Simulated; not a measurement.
# ErB2Co3, r2SCAN: a self-consistent calculation at fixed positions

Program: an electronic-structure code (development build), plane waves with its own PAW datasets. The cell is a slab in vacuum. It was generated, and needn't be a real material.

## Input

Lengths are in Å, energies in eV and positions fractional. Keys for the starting density, mixing and convergence are left out.

```yaml
crystal:
  lattice:
    - [3.066163, 0.0, 0.0]
    - [0.207049, 4.745333, 0.0]
    - [0.0, 0.0, 19.780369]
  atoms:
    - { symbol: Er, position: [0.9936, 0.081134, 0.42971898] }
    - { symbol: B, position: [0.002309, 0.598499, 0.49990672] }
    - { symbol: B, position: [0.986729, 0.114926, 0.57028102] }
    - { symbol: Co, position: [0.484142, 0.853008, 0.5316277] }
    - { symbol: Co, position: [0.504793, 0.600461, 0.43076391] }
    - { symbol: Co, position: [0.477526, 0.374763, 0.53628737] }
kpoints:
  mp_grid: { grid: [6, 4, 1], shift: [0.0, 0.0, 0.0] }
magnetization:
  spin_polarized: false
scf:
  occupations: { method: gaussian, width: 0.269 }
hamiltonian:
  pseudopotentials: { kind: paw }
  xc: r2scan
efield:
  axis: 3
  dipole_correction: true
basis:
  ecutwfc: 500
```

## Result

- Free energy: -27800.9359 eV per cell, -4633.4893 eV per atom (its zero depends on the PAW datasets)
- Energy extrapolated to zero smearing: -27800.6453 eV per cell
- Valence electrons: 79
- k-points at the start of the run: 14
- Spin: not polarised

Electrons near each atom are the smooth valence density's integral over a sphere (radii in Å: Er 1.40, B 1.15, Co 1.39). The spheres may overlap, only waves up to 11 Å⁻¹ are summed, and the values aren't ionic charges.

| Atom | Electrons |
|---|---|
| Er 1 | 20.17 |
| B 2 | 3.22 |
| B 3 | 2.61 |
| Co 4 | 17.39 |
| Co 5 | 17.01 |
| Co 6 | 17.43 |

Long-wave Fourier components of the smooth valence density, as its integral over the cell times exp(-iG·r), in electrons:

| h k l | d, Å | Re | Im |
|---|---|---|---|
| 0 0 1 | 19.780 | -73.5 | -7.97 |
| 0 0 2 | 9.890 | 58.5 | 13.0 |
| 0 0 3 | 6.593 | -37.7 | -13.1 |
| 0 0 4 | 4.945 | 15.7 | 8.21 |
| 0 1 0 | 4.745 | 1.97 | 1.24 |
| 0 1 1 | 4.614 | -0.89 | -2.93 |
| 0 1 -1 | 4.614 | -2.15 | 0.09 |
| 0 1 2 | 4.278 | -0.75 | 4.60 |
| 0 1 -2 | 4.278 | 1.43 | -0.83 |
| 0 0 5 | 3.956 | 3.42 | 0.75 |
| 0 1 3 | 3.852 | 2.44 | -5.84 |
| 0 1 -3 | 3.852 | -0.12 | 0.92 |
| 0 1 4 | 3.424 | -3.63 | 6.29 |
| 0 1 -4 | 3.424 | -1.25 | -0.47 |

This state isn't known to be the ground state.
